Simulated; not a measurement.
# F8Sc2Li2, a composed functional: a self-consistent calculation at fixed positions

Program: an electronic-structure code (development build), plane waves with its own PAW datasets. The cell is disordered. It was generated, and needn't be a real material.

## Input

Lengths are in Å, energies in eV and positions fractional. Keys for the starting density, mixing and convergence are left out.

```yaml
crystal:
  lattice:
    - [5.331246, 0.806386, 1.575648]
    - [-0.804146, 4.538521, -0.055896]
    - [-0.880897, -0.783239, 4.927436]
  atoms:
    - { symbol: F, position: [0.260613, 0.195922, 0.523911] }
    - { symbol: F, position: [0.847633, 0.70676, 0.433727] }
    - { symbol: F, position: [0.366434, 0.851513, 0.212106] }
    - { symbol: F, position: [0.229032, 0.609798, 0.387169] }
    - { symbol: F, position: [0.527083, 0.659724, 0.380715] }
    - { symbol: F, position: [0.076366, 0.874317, 0.297387] }
    - { symbol: F, position: [0.704014, 0.812101, 0.152297] }
    - { symbol: F, position: [0.420926, 0.492969, 0.635187] }
    - { symbol: Sc, position: [0.041627, 0.681485, 0.835201] }
    - { symbol: Sc, position: [0.605905, 0.054844, 0.723998] }
    - { symbol: Li, position: [0.748112, 0.294666, 0.238499] }
    - { symbol: Li, position: [0.211474, 0.229727, 0.105266] }
kpoints:
  mp_grid: { grid: [3, 4, 4], shift: [0.5, 0.5, 0.0] }
magnetization:
  spin_polarized: false
scf:
  occupations: { method: cold, width: 0.2054 }
  lower_state_search: "off"
hamiltonian:
  pseudopotentials: { kind: paw }
  xc:
    exchange: { pbe: { weight: 1.0, kappa: 0.846, mu: 0.1654 } }
    correlation: lda
basis:
  ecutwfc: 420
```

## Result

- Free energy: -11175.0508 eV per cell, -931.2542 eV per atom (its zero depends on the PAW datasets)
- Energy extrapolated to zero smearing: -11175.0535 eV per cell
- Valence electrons: 84
- k-points at the start of the run: 24
- Spin: not polarised

Electrons near each atom are the smooth valence density's integral over a sphere (radii in Å: F 0.96, Sc 1.40, Li 1.40). The spheres may overlap, only waves up to 11 Å⁻¹ are summed, and the values aren't ionic charges.

| Atom | Electrons |
|---|---|
| F 1 | 6.75 |
| F 2 | 6.78 |
| F 3 | 6.80 |
| F 4 | 6.88 |
| F 5 | 6.86 |
| F 6 | 6.81 |
| F 7 | 6.76 |
| F 8 | 6.78 |
| Sc 9 | 9.31 |
| Sc 10 | 9.30 |
| Li 11 | 2.74 |
| Li 12 | 2.92 |

Long-wave Fourier components of the smooth valence density, as its integral over the cell times exp(-iG·r), in electrons:

| h k l | d, Å | Re | Im |
|---|---|---|---|
| 1 0 0 | 5.596 | -6.10 | -8.02 |
| 0 0 1 | 5.004 | -17.6 | -10.8 |
| 0 1 0 | 4.568 | 0.48 | 24.6 |
| 1 0 1 | 3.893 | 3.49 | 5.74 |
| 0 1 -1 | 3.619 | -8.16 | 2.25 |
| 1 0 -1 | 3.586 | 8.17 | 8.74 |
| 1 -1 0 | 3.567 | 3.43 | -0.84 |
| 1 1 0 | 3.510 | -4.90 | 11.0 |
| 0 1 1 | 3.172 | 22.5 | -4.07 |
| 1 -1 1 | 3.145 | -8.26 | -5.92 |
| 1 1 -1 | 2.943 | 13.6 | 3.09 |
| 1 1 1 | 2.809 | -17.4 | -6.21 |
| 2 0 0 | 2.798 | -3.04 | -4.50 |
| 1 -1 -1 | 2.712 | -11.5 | 4.77 |

This state isn't known to be the ground state.
